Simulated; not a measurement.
# F11NaZr2Ag, LDA: a self-consistent calculation at fixed positions

Program: an electronic-structure code (development build), plane waves with its own PAW datasets. The cell matches entry 1509316 of the Crystallography Open Database, at 1.024 times its volume per atom.

## Input

Lengths are in Å, energies in eV and positions fractional. Keys for the starting density, mixing and convergence are left out.

```yaml
crystal:
  lattice:
    - [7.869654, 0.0, 0.0]
    - [-0.662224, 5.705978, 0.0]
    - [-2.161671, -1.898623, 5.12494]
  atoms:
    - { symbol: F, position: [0.3462, 0.7313, 0.6012] }
    - { symbol: F, position: [0.6538, 0.2687, 0.3988] }
    - { symbol: F, position: [0.0108, 0.3366, 0.3448] }
    - { symbol: F, position: [0.9892, 0.6634, 0.6552] }
    - { symbol: Na, position: [0.0, 0.0, 0.0] }
    - { symbol: F, position: [0.5, 0.5, 0.0] }
    - { symbol: F, position: [0.3136, 0.222, 0.519] }
    - { symbol: F, position: [0.6864, 0.778, 0.481] }
    - { symbol: Zr, position: [0.2311, 0.5042, 0.7359] }
    - { symbol: Zr, position: [0.7689, 0.4958, 0.2641] }
    - { symbol: F, position: [0.1106, 0.2627, 0.8416] }
    - { symbol: F, position: [0.8894, 0.7373, 0.1584] }
    - { symbol: F, position: [0.7144, 0.204, 0.9431] }
    - { symbol: F, position: [0.2856, 0.796, 0.0569] }
    - { symbol: Ag, position: [0.5, 0.0, 0.5] }
kpoints:
  mp_grid: { grid: [3, 4, 4], shift: [0.0, 0.5, 0.5] }
magnetization:
  spin_polarized: false
scf:
  occupations: { method: gaussian, width: 0.0212 }
  lower_state_search: "off"
hamiltonian:
  pseudopotentials: { kind: paw }
  xc: lda
basis:
  ecutwfc: 420
```

## Result

- Free energy: -25826.2591 eV per cell, -1721.7506 eV per atom (its zero depends on the PAW datasets)
- Energy extrapolated to zero smearing: -25826.2561 eV per cell
- Valence electrons: 129
- k-points at the start of the run: 24
- Spin: not polarised

Electrons near each atom are the smooth valence density's integral over a sphere (radii in Å: F 0.96, Na 1.40, Zr 1.40, Ag 1.40). The spheres may overlap, only waves up to 11 Å⁻¹ are summed, and the values aren't ionic charges.

| Atom | Electrons |
|---|---|
| F 1 | 6.70 |
| F 2 | 6.70 |
| F 3 | 6.73 |
| F 4 | 6.73 |
| Na 5 | 8.33 |
| F 6 | 6.73 |
| F 7 | 6.69 |
| F 8 | 6.69 |
| Zr 9 | 10.44 |
| Zr 10 | 10.44 |
| F 11 | 6.71 |
| F 12 | 6.71 |
| F 13 | 6.70 |
| F 14 | 6.70 |
| Ag 15 | 17.92 |

Long-wave Fourier components of the smooth valence density, as the integral over the cell of the density times exp(-iG·r), in electrons:

| h k l | d, Å | Re | Im |
|---|---|---|---|
| 1 0 0 | 7.097 | -5.45 | 0.00 |
| 1 0 -1 | 5.355 | -3.46 | 0.00 |
| 0 1 0 | 5.351 | -3.58 | 0.00 |
| 0 0 1 | 5.125 | -14.6 | 0.00 |
| 1 -1 0 | 4.883 | -14.3 | 0.00 |
| 0 1 -1 | 4.580 | -6.76 | 0.00 |
| 1 1 -1 | 4.177 | 56.4 | 0.00 |
| 1 1 0 | 3.846 | -8.36 | 0.00 |
| 2 0 -1 | 3.743 | -9.83 | 0.00 |
| 1 -1 1 | 3.587 | 3.00 | 0.00 |
| 2 0 0 | 3.549 | 4.39 | 0.00 |
| 1 0 1 | 3.514 | 42.6 | 0.00 |
| 1 -1 -1 | 3.486 | 36.4 | 0.00 |
| 2 -1 0 | 3.358 | 37.2 | 0.00 |

This state isn't known to be the ground state.
